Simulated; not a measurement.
# Cl8Tl2PdPb2, r2SCAN: a self-consistent calculation at fixed positions

Program: an electronic-structure code (development build), plane waves with its own PAW datasets. The cell is a known structure type with other elements put in, at an estimated volume. It was generated, and needn't be a real material.

## Input

Lengths are in Å, energies in eV and positions fractional. Keys for the starting density, mixing and convergence are left out.

```yaml
crystal:
  lattice:
    - [5.717223, 3.386641, 0.0]
    - [5.717223, -3.386641, 0.0]
    - [3.248105, 0.0, -9.26476]
  atoms:
    - { symbol: Cl, position: [0.9177, 0.9177, 0.695] }
    - { symbol: Cl, position: [0.0823, 0.0823, 0.305] }
    - { symbol: Tl, position: [0.3982, 0.3982, 0.8356] }
    - { symbol: Tl, position: [0.6018, 0.6018, 0.1644] }
    - { symbol: Pd, position: [0.0, 0.0, 0.0] }
    - { symbol: Cl, position: [0.3494, 0.3494, 0.494] }
    - { symbol: Cl, position: [0.6506, 0.6506, 0.506] }
    - { symbol: Pb, position: [0.134, 0.134, 0.5993] }
    - { symbol: Pb, position: [0.866, 0.866, 0.4007] }
    - { symbol: Cl, position: [0.8965, 0.3759, 0.8711] }
    - { symbol: Cl, position: [0.6241, 0.1035, 0.1289] }
    - { symbol: Cl, position: [0.1035, 0.6241, 0.1289] }
    - { symbol: Cl, position: [0.3759, 0.8965, 0.8711] }
kpoints:
  mp_grid: { grid: [3, 3, 2], shift: [0.0, 0.0, 0.0] }
magnetization:
  spin_polarized: false
scf:
  occupations: { method: fermi_dirac }
  lower_state_search: "off"
hamiltonian:
  pseudopotentials: { kind: paw }
  xc: r2scan
basis:
  ecutwfc: 500
```

## Result

- Free energy: -62423.5853 eV per cell, -4801.8143 eV per atom (its zero depends on the PAW datasets)
- Energy extrapolated to zero smearing: -62423.5803 eV per cell
- Valence electrons: 128
- k-points at the start of the run: 8
- Spin: not polarised

Electrons near each atom are the smooth valence density's integral over a sphere (radii in Å: Cl 1.28, Tl 1.40, Pd 1.40, Pb 1.40). The spheres may overlap, only waves up to 11 Å⁻¹ are summed, and the values aren't ionic charges.

| Atom | Electrons |
|---|---|
| Cl 1 | 6.32 |
| Cl 2 | 6.32 |
| Tl 3 | 11.10 |
| Tl 4 | 11.10 |
| Pd 5 | 17.41 |
| Cl 6 | 6.32 |
| Cl 7 | 6.32 |
| Pb 8 | 12.05 |
| Pb 9 | 12.05 |
| Cl 10 | 6.24 |
| Cl 11 | 6.24 |
| Cl 12 | 6.24 |
| Cl 13 | 6.24 |

Long-wave Fourier components of the smooth valence density, as its integral over the cell times exp(-iG·r), in electrons:

| h k l | d, Å | Re | Im |
|---|---|---|---|
| 0 0 1 | 9.265 | 9.00 | 0.00 |
| 0 1 0 | 5.737 | 18.1 | 0.00 |
| 1 0 0 | 5.737 | 18.1 | 0.00 |
| 1 1 1 | 5.524 | 23.4 | 0.00 |
| 1 1 0 | 5.395 | 18.0 | 0.00 |
| 0 1 1 | 5.314 | 14.3 | 0.00 |
| 1 0 1 | 5.314 | 14.3 | 0.00 |
| 0 0 2 | 4.632 | 13.4 | 0.00 |
| 0 1 -1 | 4.534 | -14.6 | 0.00 |
| 1 0 -1 | 4.534 | -14.6 | 0.00 |
| 1 1 2 | 4.284 | -5.29 | 0.00 |
| 1 1 -1 | 4.109 | 15.2 | 0.00 |
| 0 1 2 | 3.961 | 12.8 | 0.00 |
| 1 0 2 | 3.961 | 12.8 | 0.00 |

This state isn't known to be the ground state.
